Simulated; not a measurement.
# ClLuF4Re2, a composed functional: a self-consistent calculation at fixed positions

Program: an electronic-structure code (development build), plane waves with its own PAW datasets. The cell is a known structure type with other elements put in, at an estimated volume. It was generated, and needn't be a real material.

## Input

Lengths are in Å, energies in eV and positions fractional. Keys for the starting density, mixing and convergence are left out.

```yaml
crystal:
  lattice:
    - [3.583683, 0.0, 0.0]
    - [0.0, 3.583683, 0.0]
    - [0.0, 0.0, 8.301187]
  atoms:
    - { symbol: Cl, position: [0.0, 0.0, 0.5] }
    - { symbol: Lu, position: [0.0, 0.0, 0.0] }
    - { symbol: F, position: [0.5, 0.0, 0.848] }
    - { symbol: F, position: [0.0, 0.5, 0.848] }
    - { symbol: F, position: [0.5, 0.0, 0.152] }
    - { symbol: F, position: [0.0, 0.5, 0.152] }
    - { symbol: Re, position: [0.5, 0.5, 0.7193] }
    - { symbol: Re, position: [0.5, 0.5, 0.2807] }
kpoints:
  mp_grid: { grid: [3, 3, 1], shift: [0, 0, 0] }
magnetization:
  spin_polarized: false
scf:
  occupations: { method: gaussian, width: 0.0472 }
hamiltonian:
  pseudopotentials: { kind: paw }
  xc:
    exchange: pbe
    correlation: pbe
    exx: [{ coeff: 0.26, omega: 1.132 }, { coeff: 0.11 }]
basis:
  ecutwfc: 420
```

## Result

The hybrid ran on the mesh above. Its free energy and density were then corrected to a 5×5×2 mesh, by adding the change that a PBE run showed between the two meshes.

- Free energy: -40768.3860 eV per cell, -5096.0483 eV per atom (its zero depends on the PAW datasets)
- Valence electrons: 90
- k-points at the start of the run: 3
- Spin: not polarised

Electrons near each atom are the smooth valence density's integral over a sphere (radii in Å: Cl 1.28, Lu 1.40, F 0.96, Re 1.40). The spheres may overlap, only waves up to 11 Å⁻¹ are summed, and the values aren't ionic charges.

| Atom | Electrons |
|---|---|
| Cl 1 | 6.09 |
| Lu 2 | 23.19 |
| F 3 | 6.89 |
| F 4 | 6.89 |
| F 5 | 6.89 |
| F 6 | 6.89 |
| Re 7 | 13.60 |
| Re 8 | 13.60 |

Long-wave Fourier components of the smooth valence density, as its integral over the cell times exp(-iG·r), in electrons:

| h k l | d, Å | Re | Im |
|---|---|---|---|
| 0 0 1 | 8.301 | 27.2 | 0.00 |
| 0 0 2 | 4.151 | -2.95 | 0.00 |
| 0 1 0 | 3.584 | 3.57 | 0.00 |
| 1 0 0 | 3.584 | 3.57 | 0.00 |
| 0 1 1 | 3.290 | 17.4 | 0.00 |
| 0 1 -1 | 3.290 | 17.4 | 0.00 |
| 1 0 1 | 3.290 | 17.4 | 0.00 |
| 1 0 -1 | 3.290 | 17.4 | 0.00 |
| 0 0 3 | 2.767 | 1.79 | 0.00 |
| 0 1 2 | 2.712 | 32.7 | 0.00 |
| 0 1 -2 | 2.712 | 32.7 | 0.00 |
| 1 0 2 | 2.712 | 32.7 | 0.00 |
| 1 0 -2 | 2.712 | 32.7 | 0.00 |
| 1 1 0 | 2.534 | 12.2 | 0.00 |

This state isn't known to be the ground state.
